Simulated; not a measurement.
# Tl2Pd3Gd3, r2SCAN: a self-consistent calculation at fixed positions

Program: an electronic-structure code (development build), plane waves with its own PAW datasets. The cell is a crystal's, with a point defect. It was generated, and needn't be a real material.

## Input

Lengths are in Å, energies in eV and positions fractional. Keys for the starting density, mixing and convergence are left out.

```yaml
crystal:
  lattice:
    - [3.902832, 6.970823, 0.018116]
    - [-3.82875, 6.928051, -0.076055]
    - [0.046164, -0.016398, 3.904912]
  atoms:
    - { symbol: Tl, position: [0.768071, 0.990352, 0.977313] }
    - { symbol: Tl, position: [0.993961, 0.240319, 0.017484] }
    - { symbol: Pd, position: [0.005722, 0.008242, 0.502899] }
    - { symbol: Pd, position: [0.347489, 0.325199, 0.991517] }
    - { symbol: Pd, position: [0.67246, 0.650689, 0.012381] }
    - { symbol: Gd, position: [0.57878, 0.422381, 0.485907] }
    - { symbol: Gd, position: [0.417298, 0.989782, 0.513135] }
    - { symbol: Gd, position: [0.988795, 0.590786, 0.479215] }
kpoints:
  mp_grid: { grid: [3, 3, 5], shift: [0.5, 0.0, 0.0] }
magnetization:
  spin_polarized: false
scf:
  occupations: { method: fermi_dirac }
  lower_state_search: standard
hamiltonian:
  pseudopotentials: { kind: paw }
  xc: r2scan
basis:
  ecutwfc: 500
```

## Result

- Free energy: -71893.8003 eV per cell, -8986.7250 eV per atom (its zero depends on the PAW datasets)
- Energy extrapolated to zero smearing: -71893.5860 eV per cell
- Valence electrons: 134
- k-points at the start of the run: 23
- Spin: not polarised

Electrons near each atom are the smooth valence density's integral over a sphere (radii in Å: Tl 1.40, Pd 1.40, Gd 1.40). The spheres may overlap, only waves up to 11 Å⁻¹ are summed, and the values aren't ionic charges.

| Atom | Electrons |
|---|---|
| Tl 1 | 11.41 |
| Tl 2 | 11.46 |
| Pd 3 | 17.35 |
| Pd 4 | 17.27 |
| Pd 5 | 17.34 |
| Gd 6 | 15.79 |
| Gd 7 | 15.79 |
| Gd 8 | 15.80 |

Long-wave Fourier components of the smooth valence density, as its integral over the cell times exp(-iG·r), in electrons:

| h k l | d, Å | Re | Im |
|---|---|---|---|
| 1 1 0 | 6.949 | -8.19 | -2.85 |
| 1 0 0 | 6.787 | 0.02 | 12.9 |
| 0 1 0 | 6.724 | -0.17 | -10.6 |
| 2 1 0 | 3.993 | 17.1 | 12.5 |
| 1 2 0 | 3.954 | 17.4 | -16.8 |
| 0 0 1 | 3.904 | -6.43 | -1.54 |
| 1 -1 0 | 3.865 | 28.4 | -9.90 |
| 2 2 0 | 3.474 | 4.54 | -2.66 |
| 1 1 -1 | 3.416 | -12.8 | 2.11 |
| 0 1 -1 | 3.413 | -10.3 | -13.8 |
| 1 0 1 | 3.409 | -7.33 | 6.76 |
| 2 0 0 | 3.393 | 25.1 | 4.74 |
| 1 1 1 | 3.391 | -17.2 | 1.79 |
| 0 2 0 | 3.362 | 23.8 | -2.46 |

This state isn't known to be the ground state.
